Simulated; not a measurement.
# H2SnZnSe4, a composed functional: a self-consistent calculation at fixed positions

Program: an electronic-structure code (development build), plane waves with its own PAW datasets. The cell is a known structure type with other elements put in, then strained and with its atoms displaced. It was generated, and needn't be a real material.

## Input

Lengths are in Å, energies in eV and positions fractional. Keys for the starting density, mixing and convergence are left out.

```yaml
crystal:
  lattice:
    - [0.078715, 5.569175, -0.105274]
    - [5.549488, 0.078715, -0.02401]
    - [2.837736, 2.927576, -5.368999]
  atoms:
    - { symbol: H, position: [0.255388, 0.744103, 0.508811] }
    - { symbol: H, position: [0.74287, 0.249267, 0.50875] }
    - { symbol: Sn, position: [0.487054, 0.495936, 0.006518] }
    - { symbol: Zn, position: [0.992645, 0.003371, 0.001621] }
    - { symbol: Se, position: [0.391761, 0.39233, 0.737746] }
    - { symbol: Se, position: [0.643985, 0.132444, 0.234702] }
    - { symbol: Se, position: [0.848737, 0.883113, 0.762008] }
    - { symbol: Se, position: [0.143991, 0.610201, 0.243638] }
kpoints:
  mp_grid: { grid: [4, 4, 4], shift: [0.0, 0.0, 0.5] }
magnetization:
  spin_polarized: false
scf:
  occupations: { method: fermi_dirac }
  lower_state_search: "off"
hamiltonian:
  pseudopotentials: { kind: paw }
  xc: { exchange: { slater: 0.83, rpw86: 0.17 }, correlation: lyp }
basis:
  ecutwfc: 420
```

## Result

- Free energy: -30612.2531 eV per cell, -3826.5316 eV per atom (its zero depends on the PAW datasets)
- Energy extrapolated to zero smearing: -30612.2523 eV per cell
- Valence electrons: 92
- k-points at the start of the run: 32
- Spin: not polarised

Electrons near each atom are the smooth valence density's integral over a sphere (radii in Å: H 0.66, Sn 1.40, Zn 1.40, Se 1.40). The spheres may overlap, only waves up to 11 Å⁻¹ are summed, and the values aren't ionic charges.

| Atom | Electrons |
|---|---|
| H 1 | 0.39 |
| H 2 | 0.40 |
| Sn 3 | 12.93 |
| Zn 4 | 11.56 |
| Se 5 | 15.06 |
| Se 6 | 15.20 |
| Se 7 | 15.09 |
| Se 8 | 15.30 |

Long-wave Fourier components of the smooth valence density, as its integral over the cell times exp(-iG·r), in electrons:

| h k l | d, Å | Re | Im |
|---|---|---|---|
| 0 0 1 | 5.301 | 22.0 | -0.52 |
| 1 0 1 | 5.006 | -2.34 | -0.65 |
| 0 1 1 | 4.932 | -0.64 | 1.44 |
| 0 1 0 | 4.899 | -2.56 | -1.24 |
| 1 0 0 | 4.851 | -3.40 | 2.10 |
| 1 1 1 | 3.985 | 18.0 | 1.37 |
| 1 -1 0 | 3.875 | 17.6 | 7.48 |
| 1 1 2 | 3.237 | 18.4 | -45.5 |
| 1 -1 1 | 3.160 | 17.4 | 45.3 |
| 1 1 0 | 3.136 | 21.3 | 45.4 |
| 1 -1 -1 | 3.097 | 15.6 | -41.9 |
| 1 0 2 | 3.036 | 0.83 | 1.37 |
| 0 1 2 | 2.992 | -1.18 | 2.37 |
| 0 1 -1 | 2.970 | 3.54 | -0.74 |

This state isn't known to be the ground state.
